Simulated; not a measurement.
# Se2U2, PBE: a self-consistent calculation at fixed positions

Program: an electronic-structure code (development build), plane waves with its own PAW datasets. The cell matches entry 1538957 of the Crystallography Open Database, at 1.032 times its volume per atom.

## Input

Lengths are in Å, energies in eV and positions fractional. Keys for the starting density, mixing and convergence are left out.

```yaml
crystal:
  lattice:
    - [2.90061821, 2.90061821, 5.80123642]
    - [5.80123642, 2.90061821, 2.90061821]
    - [2.90061821, 5.80123642, 2.90061821]
  atoms:
    - { symbol: Se, position: [0.0, 0.0, 0.0], spin: 0.0 }
    - { symbol: Se, position: [0.5, 0.5, 0.5], spin: 0.0 }
    - { symbol: U, position: [0.25, 0.25, 0.25], spin: 2.0 }
    - { symbol: U, position: [0.75, 0.75, 0.75], spin: 2.0 }
kpoints:
  mp_grid: { grid: [5, 5, 5], shift: [0.0, 0.0, 0.0] }
magnetization:
  spin_polarized: true
scf:
  occupations: { method: tetrahedron }
hamiltonian:
  pseudopotentials: { kind: paw }
  xc: pbe
basis:
  ecutwfc: 420
```

## Result

- Free energy: -39123.1609 eV per cell, -9780.7902 eV per atom (its zero depends on the PAW datasets)
- Valence electrons: 60
- k-points at the start of the run: 63 (the crystal's symmetry wasn't imposed)
- Spin: collinear
- Total spin moment of the cell: about 5.3 μB

Electrons near each atom are the smooth valence density's integral over a sphere (radii in Å: Se 1.40, U 1.40). The spheres may overlap, only waves up to 11 Å⁻¹ are summed, and the values aren't ionic charges. The spin moments are the program's own, from other spheres that don't overlap.

| Atom | Electrons | Spin moment, μB |
|---|---|---|
| Se 1 | 15.27 | -0.04 |
| Se 2 | 15.27 | -0.04 |
| U 3 | 10.90 | 2.21 |
| U 4 | 10.90 | 2.21 |

Long-wave Fourier components of the smooth valence density, as the integral over the cell of the density times exp(-iG·r), in electrons:

| h k l | d, Å | Re | Im |
|---|---|---|---|
| 1 0 1 | 3.349 | 10.3 | 0.00 |
| 0 1 1 | 3.349 | 10.3 | 0.00 |
| 1 1 0 | 3.349 | 10.3 | 0.00 |
| 2 2 2 | 3.349 | 10.3 | 0.00 |
| 1 1 2 | 2.901 | 31.6 | 0.00 |
| 1 2 1 | 2.901 | 31.6 | 0.00 |
| 2 1 1 | 2.901 | 31.6 | 0.00 |
| 1 -1 0 | 2.051 | 20.6 | 0.00 |
| 3 2 3 | 2.051 | 20.6 | 0.00 |
| 0 1 -1 | 2.051 | 20.6 | 0.00 |
| 1 0 -1 | 2.051 | 20.6 | 0.00 |
| 2 3 3 | 2.051 | 20.6 | 0.00 |
| 3 3 2 | 2.051 | 20.6 | 0.00 |
| 0 0 2 | 1.749 | 11.0 | 0.00 |

This state isn't known to be the ground state. An open f shell has many self-consistent states, and a run often ends in a higher one.
